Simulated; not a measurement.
# BBa6Bi2, r2SCAN: a self-consistent calculation at fixed positions

Program: an electronic-structure code (development build), plane waves with its own PAW datasets. The cell is a known structure type with other elements put in, at an estimated volume. It was generated, and needn't be a real material.

## Input

Lengths are in Å, energies in eV and positions fractional. Keys for the starting density, mixing and convergence are left out.

```yaml
crystal:
  lattice:
    - [9.023161, 0.0, 0.0]
    - [-4.51158, 7.81429, 0.0]
    - [0.0, 0.0, 4.570358]
  atoms:
    - { symbol: B, position: [0.0, 0.0, 0.5] }
    - { symbol: Ba, position: [0.235, 0.0, 0.0] }
    - { symbol: Ba, position: [0.765, 0.765, 0.0] }
    - { symbol: Ba, position: [0.0, 0.235, 0.0] }
    - { symbol: Ba, position: [0.601, 0.0, 0.5] }
    - { symbol: Ba, position: [0.399, 0.399, 0.5] }
    - { symbol: Ba, position: [0.0, 0.601, 0.5] }
    - { symbol: Bi, position: [0.3333, 0.6667, 0.0] }
    - { symbol: Bi, position: [0.6667, 0.3333, 0.0] }
kpoints:
  mp_grid: { grid: [3, 3, 4], shift: [0.0, 0.0, 0.0] }
magnetization:
  spin_polarized: false
scf:
  occupations: { method: cold, width: 0.0841 }
  lower_state_search: "off"
hamiltonian:
  pseudopotentials: { kind: paw }
  xc: r2scan
basis:
  ecutwfc: 500
```

## Result

- Free energy: -60768.9767 eV per cell, -6752.1085 eV per atom (its zero depends on the PAW datasets)
- Energy extrapolated to zero smearing: -60768.9731 eV per cell
- Valence electrons: 93
- k-points at the start of the run: 12
- Spin: not polarised

Electrons near each atom are the smooth valence density's integral over a sphere (radii in Å: B 1.15, Ba 1.40, Bi 1.40). The spheres may overlap, only waves up to 11 Å⁻¹ are summed, and the values aren't ionic charges.

| Atom | Electrons |
|---|---|
| B 1 | 2.31 |
| Ba 2 | 7.44 |
| Ba 3 | 7.44 |
| Ba 4 | 7.44 |
| Ba 5 | 7.40 |
| Ba 6 | 7.40 |
| Ba 7 | 7.40 |
| Bi 8 | 13.05 |
| Bi 9 | 13.05 |

Long-wave Fourier components of the smooth valence density, as its integral over the cell times exp(-iG·r), in electrons:

| h k l | d, Å | Re | Im |
|---|---|---|---|
| 0 1 0 | 7.814 | -5.94 | 0.00 |
| 1 0 0 | 7.814 | -5.94 | 0.00 |
| 1 -1 0 | 7.814 | -5.95 | 0.00 |
| 0 0 1 | 4.570 | 20.3 | 0.00 |
| 1 1 0 | 4.512 | 12.6 | 1.96 |
| 1 -2 0 | 4.512 | 12.6 | 1.96 |
| 2 -1 0 | 4.512 | 12.6 | -1.96 |
| 0 1 1 | 3.945 | -3.24 | 0.00 |
| 0 1 -1 | 3.945 | -3.24 | 0.00 |
| 1 0 1 | 3.945 | -3.24 | 0.00 |
| 1 0 -1 | 3.945 | -3.24 | 0.00 |
| 1 -1 1 | 3.945 | -3.26 | 0.00 |
| 1 -1 -1 | 3.945 | -3.26 | 0.00 |
| 0 2 0 | 3.907 | -4.87 | 0.00 |

This state isn't known to be the ground state.
